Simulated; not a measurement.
# SnH6KO6, a composed functional: a self-consistent calculation at fixed positions

Program: an electronic-structure code (development build), plane waves with its own PAW datasets. The cell is a crystal's, with a point defect. It was generated, and needn't be a real material.

## Input

Lengths are in Å, energies in eV and positions fractional. Keys for the starting density, mixing and convergence are left out.

```yaml
crystal:
  lattice:
    - [3.288936, 1.934582, 4.172859]
    - [-3.364774, 1.816209, 4.283264]
    - [-0.140433, -3.905022, 4.296243]
  atoms:
    - { symbol: Sn, position: [0.998934, 0.993518, 0.993514] }
    - { symbol: H, position: [0.234636, 0.355883, 0.799763] }
    - { symbol: H, position: [0.802613, 0.236781, 0.360772] }
    - { symbol: H, position: [0.360912, 0.795065, 0.238539] }
    - { symbol: H, position: [0.76035, 0.641423, 0.200902] }
    - { symbol: H, position: [0.201745, 0.764902, 0.640424] }
    - { symbol: H, position: [0.644336, 0.199264, 0.759532] }
    - { symbol: K, position: [0.716768, 0.713575, 0.705818] }
    - { symbol: O, position: [0.294567, 0.175404, 0.796376] }
    - { symbol: O, position: [0.799865, 0.297727, 0.174387] }
    - { symbol: O, position: [0.177998, 0.798845, 0.29086] }
    - { symbol: O, position: [0.704686, 0.815991, 0.201636] }
    - { symbol: O, position: [0.202555, 0.699785, 0.825423] }
    - { symbol: O, position: [0.821564, 0.194952, 0.710026] }
kpoints:
  mp_grid: { grid: [4, 4, 4], shift: [0.5, 0.0, 0.0] }
magnetization:
  spin_polarized: false
scf:
  occupations: { method: fermi_dirac, width: 0.0437 }
  lower_state_search: "off"
hamiltonian:
  pseudopotentials: { kind: paw }
  xc: { exchange: r2scan, correlation: pbesol }
basis:
  ecutwfc: 500
```

## Result

- Free energy: -11109.8900 eV per cell, -793.5636 eV per atom (its zero depends on the PAW datasets)
- Energy extrapolated to zero smearing: -11109.8477 eV per cell
- Valence electrons: 65
- k-points at the start of the run: 32
- Spin: not polarised

Electrons near each atom are the smooth valence density's integral over a sphere (radii in Å: Sn 1.40, H 0.66, K 1.40, O 0.95). The spheres may overlap, only waves up to 11 Å⁻¹ are summed, and the values aren't ionic charges.

| Atom | Electrons |
|---|---|
| Sn 1 | 12.60 |
| H 2 | 1.00 |
| H 3 | 0.93 |
| H 4 | 1.02 |
| H 5 | 1.11 |
| H 6 | 0.97 |
| H 7 | 1.11 |
| K 8 | 7.83 |
| O 9 | 5.81 |
| O 10 | 5.74 |
| O 11 | 5.82 |
| O 12 | 5.89 |
| O 13 | 5.82 |
| O 14 | 5.92 |

Long-wave Fourier components of the smooth valence density, as its integral over the cell times exp(-iG·r), in electrons:

| h k l | d, Å | Re | Im |
|---|---|---|---|
| 0 0 1 | 5.307 | 14.3 | 7.32 |
| 1 0 0 | 5.237 | 14.4 | 6.96 |
| 0 1 0 | 5.218 | 14.0 | 7.50 |
| 0 1 1 | 4.400 | 14.4 | -1.84 |
| 1 1 1 | 4.248 | 6.87 | -3.92 |
| 1 1 0 | 4.232 | 13.7 | -2.33 |
| 1 0 1 | 4.204 | 14.0 | -2.44 |
| 1 0 -1 | 3.384 | 3.89 | -0.62 |
| 1 -1 0 | 3.324 | 3.71 | -0.24 |
| 0 1 -1 | 3.283 | 2.96 | -0.57 |
| 1 -1 -1 | 2.877 | 6.95 | -5.03 |
| 1 1 2 | 2.817 | 1.38 | 5.16 |
| 1 1 -1 | 2.803 | 8.13 | 4.45 |
| 1 2 1 | 2.799 | 1.60 | 4.53 |

This state isn't known to be the ground state.
